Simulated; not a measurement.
# S4C4Pb2N4, a composed functional: a self-consistent calculation at fixed positions

Program: an electronic-structure code (development build), plane waves with its own PAW datasets. The cell is strained, with displaced atoms. It was generated, and needn't be a real material.

## Input

Lengths are in Å, energies in eV and positions fractional. Keys for the starting density, mixing and convergence are left out.

```yaml
crystal:
  lattice:
    - [4.841322, 3.359339, -0.004037]
    - [4.909413, -3.459863, 0.050227]
    - [0.305026, 0.064826, -8.498789]
  atoms:
    - { symbol: S, position: [0.232966, 0.359773, 0.833605] }
    - { symbol: S, position: [0.648819, 0.761487, 0.673281] }
    - { symbol: S, position: [0.774613, 0.635093, 0.165833] }
    - { symbol: S, position: [0.357443, 0.224744, 0.321105] }
    - { symbol: C, position: [0.521608, 0.248987, 0.901906] }
    - { symbol: C, position: [0.743913, 0.485369, 0.600127] }
    - { symbol: C, position: [0.487215, 0.743863, 0.105869] }
    - { symbol: C, position: [0.243478, 0.521703, 0.39262] }
    - { symbol: Pb, position: [0.110903, 0.884195, 0.746905] }
    - { symbol: Pb, position: [0.88516, 0.112273, 0.250201] }
    - { symbol: "N", position: [0.730869, 0.172517, 0.948597] }
    - { symbol: "N", position: [0.82771, 0.292839, 0.555584] }
    - { symbol: "N", position: [0.293742, 0.827843, 0.036548] }
    - { symbol: "N", position: [0.174417, 0.711103, 0.436509] }
kpoints:
  mp_grid: { grid: [3, 3, 2], shift: [0.5, 0.5, 0.0] }
magnetization:
  spin_polarized: false
scf:
  occupations: { method: fermi_dirac }
  lower_state_search: "off"
hamiltonian:
  pseudopotentials: { kind: paw }
  xc: { exchange: { pbe: 0.88, slater: 0.12 }, correlation: pbe }
basis:
  ecutwfc: 420
```

## Result

- Free energy: -29823.4517 eV per cell, -2130.2466 eV per atom (its zero depends on the PAW datasets)
- Energy extrapolated to zero smearing: -29823.4517 eV per cell
- Valence electrons: 88
- k-points at the start of the run: 10
- Spin: not polarised

Electrons near each atom are the smooth valence density's integral over a sphere (radii in Å: S 1.32, C 1.06, Pb 1.40, N 1.02). The spheres may overlap, only waves up to 11 Å⁻¹ are summed, and the values aren't ionic charges.

| Atom | Electrons |
|---|---|
| S 1 | 5.46 |
| S 2 | 5.55 |
| S 3 | 5.52 |
| S 4 | 5.38 |
| C 5 | 4.48 |
| C 6 | 4.84 |
| C 7 | 4.51 |
| C 8 | 4.80 |
| Pb 9 | 11.70 |
| Pb 10 | 11.71 |
| N 11 | 5.13 |
| N 12 | 5.32 |
| N 13 | 5.11 |
| N 14 | 5.37 |

Long-wave Fourier components of the smooth valence density, as the integral over the cell of the density times exp(-iG·r), in electrons:

| h k l | d, Å | Re | Im |
|---|---|---|---|
| 0 0 1 | 8.499 | 0.68 | -0.15 |
| 0 1 0 | 5.641 | 7.09 | 0.28 |
| 1 0 0 | 5.532 | 8.21 | 0.59 |
| 1 1 0 | 4.872 | 20.7 | -0.30 |
| 0 1 1 | 4.711 | 0.84 | -0.38 |
| 1 0 1 | 4.703 | -1.92 | 0.13 |
| 0 1 -1 | 4.689 | 13.5 | -0.30 |
| 1 0 -1 | 4.573 | -12.7 | -0.17 |
| 1 1 1 | 4.285 | 0.49 | 0.34 |
| 0 0 2 | 4.250 | -11.6 | 0.40 |
| 1 1 -1 | 4.171 | -0.49 | -0.52 |
| 1 0 2 | 3.421 | 3.24 | 0.39 |
| 1 -1 0 | 3.409 | -4.01 | 0.01 |
| 0 1 2 | 3.403 | 1.31 | 0.30 |

This state isn't known to be the ground state.
